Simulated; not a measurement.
# Sr2H2Ge2CeGa, PBE: a self-consistent calculation at fixed positions

Program: an electronic-structure code (development build), plane waves with its own PAW datasets. The cell is a crystal's, with a point defect. It was generated, and needn't be a real material.

## Input

Lengths are in Å, energies in eV and positions fractional. Keys for the starting density, mixing and convergence are left out.

```yaml
crystal:
  lattice:
    - [4.293909, -0.033531, -5.104904]
    - [-2.154722, 3.702205, 0.018074]
    - [4.445296, 0.102996, 5.233534]
  atoms:
    - { symbol: Sr, position: [0.007411, 0.006969, 0.97812] }
    - { symbol: Sr, position: [0.507807, 0.984965, 0.484112] }
    - { symbol: H, position: [0.388389, 0.375316, 0.316089] }
    - { symbol: H, position: [0.871014, 0.318095, 0.788295] }
    - { symbol: Ge, position: [0.466563, 0.743906, 0.898749] }
    - { symbol: Ge, position: [0.922697, 0.663621, 0.384276] }
    - { symbol: Ce, position: [0.067009, 0.353261, 0.598305] }
    - { symbol: Ga, position: [0.560457, 0.291426, 0.091621] }
kpoints:
  mp_grid: { grid: [3, 5, 3], shift: [0.0, 0.0, 0.0] }
magnetization:
  spin_polarized: false
scf:
  occupations: { method: fermi_dirac }
  lower_state_search: "off"
hamiltonian:
  pseudopotentials: { kind: paw }
  xc: pbe
basis:
  ecutwfc: 420
```

## Result

- Free energy: -26069.4055 eV per cell, -3258.6757 eV per atom (its zero depends on the PAW datasets)
- Energy extrapolated to zero smearing: -26069.2791 eV per cell
- Valence electrons: 75
- k-points at the start of the run: 23
- Spin: not polarised

Electrons near each atom are the smooth valence density's integral over a sphere (radii in Å: Sr 1.40, H 0.66, Ge 1.40, Ce 1.40, Ga 1.40). The spheres may overlap, only waves up to 11 Å⁻¹ are summed, and the values aren't ionic charges.

| Atom | Electrons |
|---|---|
| Sr 1 | 8.04 |
| Sr 2 | 8.06 |
| H 3 | 0.63 |
| H 4 | 0.71 |
| Ge 5 | 13.27 |
| Ge 6 | 13.28 |
| Ce 7 | 9.75 |
| Ga 8 | 12.26 |

Long-wave Fourier components of the smooth valence density, as its integral over the cell times exp(-iG·r), in electrons:

| h k l | d, Å | Re | Im |
|---|---|---|---|
| 0 0 1 | 6.230 | 2.72 | -1.48 |
| 1 0 0 | 6.004 | -3.62 | 3.94 |
| 1 0 -1 | 5.166 | -26.4 | 0.87 |
| 1 -1 0 | 3.969 | -5.22 | -2.72 |
| 0 1 -1 | 3.945 | 7.54 | -6.09 |
| 1 0 1 | 3.792 | -9.30 | -2.41 |
| 1 -1 1 | 3.741 | -12.9 | 1.61 |
| 0 1 0 | 3.718 | -1.86 | 4.51 |
| 1 0 -2 | 3.183 | -2.73 | -2.67 |
| 0 0 2 | 3.115 | 17.6 | 9.55 |
| 2 0 -1 | 3.091 | 4.24 | -5.22 |
| 1 -1 -1 | 3.056 | 27.9 | 4.20 |
| 0 1 -2 | 3.047 | 35.7 | -0.78 |
| 2 -1 0 | 3.014 | 20.8 | -7.26 |

This state isn't known to be the ground state.
